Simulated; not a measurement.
# Y4Ge3Al4, r2SCAN: a self-consistent calculation at fixed positions

Program: an electronic-structure code (development build), plane waves with its own PAW datasets. The cell is a crystal's, with a point defect. It was generated, and needn't be a real material.

## Input

Lengths are in Å, energies in eV and positions fractional. Keys for the starting density, mixing and convergence are left out.

```yaml
crystal:
  lattice:
    - [6.019141, 5.171527, -4.2e-05]
    - [2.00639, -5.171538, -4.5e-05]
    - [4.012827, -3.1e-05, -5.711093]
  atoms:
    - { symbol: "Y", position: [0.276152, 0.658422, 0.751148] }
    - { symbol: "Y", position: [0.781572, 0.16811, 0.73939] }
    - { symbol: "Y", position: [0.212481, 0.840939, 0.262448] }
    - { symbol: "Y", position: [0.728574, 0.339408, 0.240637] }
    - { symbol: Ge, position: [0.421368, 0.217656, 0.752422] }
    - { symbol: Ge, position: [0.921012, 0.71028, 0.743419] }
    - { symbol: Ge, position: [0.575979, 0.778976, 0.248194] }
    - { symbol: Al, position: [0.995411, 0.997347, 0.004891] }
    - { symbol: Al, position: [0.500033, 0.498081, 0.001062] }
    - { symbol: Al, position: [0.258318, 0.251277, 0.493474] }
    - { symbol: Al, position: [0.746473, 0.753498, 0.493054] }
kpoints:
  mp_grid: { grid: [3, 4, 3], shift: [0.0, 0.5, 0.5] }
magnetization:
  spin_polarized: false
scf:
  occupations: { method: fermi_dirac }
  lower_state_search: "off"
hamiltonian:
  pseudopotentials: { kind: paw }
  xc: r2scan
basis:
  ecutwfc: 500
```

## Result

- Free energy: -30516.0545 eV per cell, -2774.1868 eV per atom (its zero depends on the PAW datasets)
- Energy extrapolated to zero smearing: -30515.9780 eV per cell
- Valence electrons: 98
- k-points at the start of the run: 18
- Spin: not polarised

Electrons near each atom are the smooth valence density's integral over a sphere (radii in Å: Y 1.40, Ge 1.40, Al 1.40). The spheres may overlap, only waves up to 11 Å⁻¹ are summed, and the values aren't ionic charges.

| Atom | Electrons |
|---|---|
| Y 1 | 8.88 |
| Y 2 | 8.89 |
| Y 3 | 8.87 |
| Y 4 | 8.88 |
| Ge 5 | 13.16 |
| Ge 6 | 13.18 |
| Ge 7 | 13.20 |
| Al 8 | 2.09 |
| Al 9 | 2.11 |
| Al 10 | 2.11 |
| Al 11 | 2.13 |

Long-wave Fourier components of the smooth valence density, as its integral over the cell times exp(-iG·r), in electrons:

| h k l | d, Å | Re | Im |
|---|---|---|---|
| 1 0 1 | 6.259 | 5.10 | 11.0 |
| 1 0 0 | 6.259 | -10.3 | 6.02 |
| 0 0 1 | 5.711 | -0.86 | 12.2 |
| 1 -1 0 | 5.171 | -7.23 | -12.0 |
| 0 1 1 | 4.755 | 11.3 | -4.18 |
| 0 1 0 | 4.755 | 1.33 | 11.3 |
| 1 -1 -1 | 3.833 | -13.3 | -1.88 |
| 1 -1 1 | 3.833 | 14.0 | 2.42 |
| 1 1 1 | 3.741 | -30.6 | -8.01 |
| 2 0 1 | 3.741 | -31.9 | 5.26 |
| 2 -1 1 | 3.500 | -7.65 | 7.87 |
| 2 -1 0 | 3.500 | -8.52 | -8.85 |
| 1 0 2 | 3.393 | 11.5 | -5.56 |
| 1 0 -1 | 3.393 | -5.74 | -8.60 |

This state isn't known to be the ground state.
